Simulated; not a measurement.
# LaBi2Si2, PBEsol: a self-consistent calculation at fixed positions

Program: an electronic-structure code (development build), plane waves with its own PAW datasets. The cell is a known structure type with other elements put in, at an estimated volume, with no exact symmetry. It was generated, and needn't be a real material.

## Input

Lengths are in Å, energies in eV and positions fractional. Keys for the starting density, mixing and convergence are left out.

```yaml
crystal:
  lattice:
    - [-0.13234434, 4.77169255, 0.01406605]
    - [4.83211984, -0.13234434, 0.02293124]
    - [2.32344704, 2.30345511, -5.77384516]
  atoms:
    - { symbol: La, position: [0.993449, 0.01339, 0.995271] }
    - { symbol: Bi, position: [0.782838, 0.190566, 0.531072] }
    - { symbol: Bi, position: [0.240336, 0.745845, 0.502328] }
    - { symbol: Si, position: [0.406788, 0.38555, 0.184942] }
    - { symbol: Si, position: [0.636316, 0.627552, 0.734393] }
kpoints:
  mp_grid: { grid: [4, 4, 3], shift: [0.0, 0.0, 0.5] }
magnetization:
  spin_polarized: false
scf:
  occupations: { method: methfessel_paxton, width: 0.0272 }
  lower_state_search: "off"
hamiltonian:
  pseudopotentials: { kind: paw }
  xc: pbesol
basis:
  ecutwfc: 420
```

## Result

- Free energy: -31887.4506 eV per cell, -6377.4901 eV per atom (its zero depends on the PAW datasets)
- Energy extrapolated to zero smearing: -31887.4507 eV per cell
- Valence electrons: 49
- k-points at the start of the run: 26
- Spin: not polarised

Electrons near each atom are the smooth valence density's integral over a sphere (radii in Å: La 1.40, Bi 1.40, Si 1.40). The spheres may overlap, only waves up to 11 Å⁻¹ are summed, and the values aren't ionic charges.

| Atom | Electrons |
|---|---|
| La 1 | 8.12 |
| Bi 2 | 12.99 |
| Bi 3 | 12.93 |
| Si 4 | 3.03 |
| Si 5 | 3.34 |

Long-wave Fourier components of the smooth valence density, as its integral over the cell times exp(-iG·r), in electrons:

| h k l | d, Å | Re | Im |
|---|---|---|---|
| 0 0 1 | 5.792 | -15.5 | 3.04 |
| 0 1 0 | 4.470 | 6.94 | 0.28 |
| 0 1 1 | 4.440 | 1.19 | -1.27 |
| 1 0 0 | 4.417 | 6.04 | 0.53 |
| 1 0 1 | 4.398 | -1.70 | 0.92 |
| 1 -1 0 | 3.489 | -8.79 | 5.05 |
| 1 1 1 | 3.301 | -10.1 | -0.24 |
| 0 1 -1 | 3.029 | 1.20 | -2.09 |
| 1 0 -1 | 3.009 | 4.36 | -0.47 |
| 0 1 2 | 3.001 | 4.69 | 0.37 |
| 1 -1 1 | 2.992 | 17.5 | -4.64 |
| 1 0 2 | 2.991 | 9.51 | -0.59 |
| 1 -1 -1 | 2.985 | 19.4 | -2.35 |
| 0 0 2 | 2.896 | 16.7 | -3.79 |

This state isn't known to be the ground state.
